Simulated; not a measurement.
# Sn6Zr2, PBE: a self-consistent calculation at fixed positions

Program: an electronic-structure code (development build), plane waves with its own PAW datasets. The cell is a known structure type with other elements put in, then strained and with its atoms displaced. It was generated, and needn't be a real material.

## Input

Lengths are in Å, energies in eV and positions fractional. Keys for the starting density, mixing and convergence are left out.

```yaml
crystal:
  lattice:
    - [5.506556, 0.026928, -0.003564]
    - [0.018656, 3.848661, 0.023686]
    - [-1.257322, 0.053045, 9.693845]
  atoms:
    - { symbol: Sn, position: [0.757416, 0.253614, 0.555695] }
    - { symbol: Sn, position: [0.2178, 0.747303, 0.434749] }
    - { symbol: Zr, position: [0.295029, 0.239917, 0.653105] }
    - { symbol: Zr, position: [0.6823, 0.800186, 0.33326] }
    - { symbol: Sn, position: [0.466829, 0.258284, 0.17314] }
    - { symbol: Sn, position: [0.528476, 0.762032, 0.839685] }
    - { symbol: Sn, position: [0.896689, 0.231854, 0.175757] }
    - { symbol: Sn, position: [0.1027, 0.733745, 0.832764] }
kpoints:
  mp_grid: { grid: [4, 5, 2], shift: [0.0, 0.0, 0.0] }
magnetization:
  spin_polarized: false
scf:
  occupations: { method: fermi_dirac }
  lower_state_search: "off"
hamiltonian:
  pseudopotentials: { kind: paw }
  xc: pbe
basis:
  ecutwfc: 420
```

## Result

- Free energy: -44507.2809 eV per cell, -5563.4101 eV per atom (its zero depends on the PAW datasets)
- Energy extrapolated to zero smearing: -44507.1880 eV per cell
- Valence electrons: 108
- k-points at the start of the run: 22
- Spin: not polarised

Electrons near each atom are the smooth valence density's integral over a sphere (radii in Å: Sn 1.40, Zr 1.40). The spheres may overlap, only waves up to 11 Å⁻¹ are summed, and the values aren't ionic charges.

| Atom | Electrons |
|---|---|
| Sn 1 | 12.34 |
| Sn 2 | 12.35 |
| Zr 3 | 10.26 |
| Zr 4 | 10.45 |
| Sn 5 | 12.61 |
| Sn 6 | 12.49 |
| Sn 7 | 12.50 |
| Sn 8 | 12.46 |

Long-wave Fourier components of the smooth valence density, as its integral over the cell times exp(-iG·r), in electrons:

| h k l | d, Å | Re | Im |
|---|---|---|---|
| 0 0 1 | 9.693 | -10.7 | -2.11 |
| 1 0 0 | 5.460 | -7.92 | -0.52 |
| 1 0 -1 | 5.044 | -16.0 | -0.57 |
| 0 0 2 | 4.846 | -14.9 | 1.87 |
| 1 0 1 | 4.514 | 11.7 | 0.67 |
| 1 0 -2 | 3.882 | -2.00 | -0.24 |
| 0 1 0 | 3.848 | 2.84 | -0.33 |
| 0 1 1 | 3.592 | -14.7 | -0.36 |
| 0 1 -1 | 3.562 | 12.8 | 4.32 |
| 1 0 2 | 3.412 | 11.4 | -0.06 |
| 0 0 3 | 3.231 | -29.0 | 4.49 |
| 1 1 0 | 3.162 | 11.2 | 3.27 |
| 1 -1 0 | 3.129 | -13.4 | 2.09 |
| 1 1 -1 | 3.066 | -7.68 | 0.81 |

This state isn't known to be the ground state.
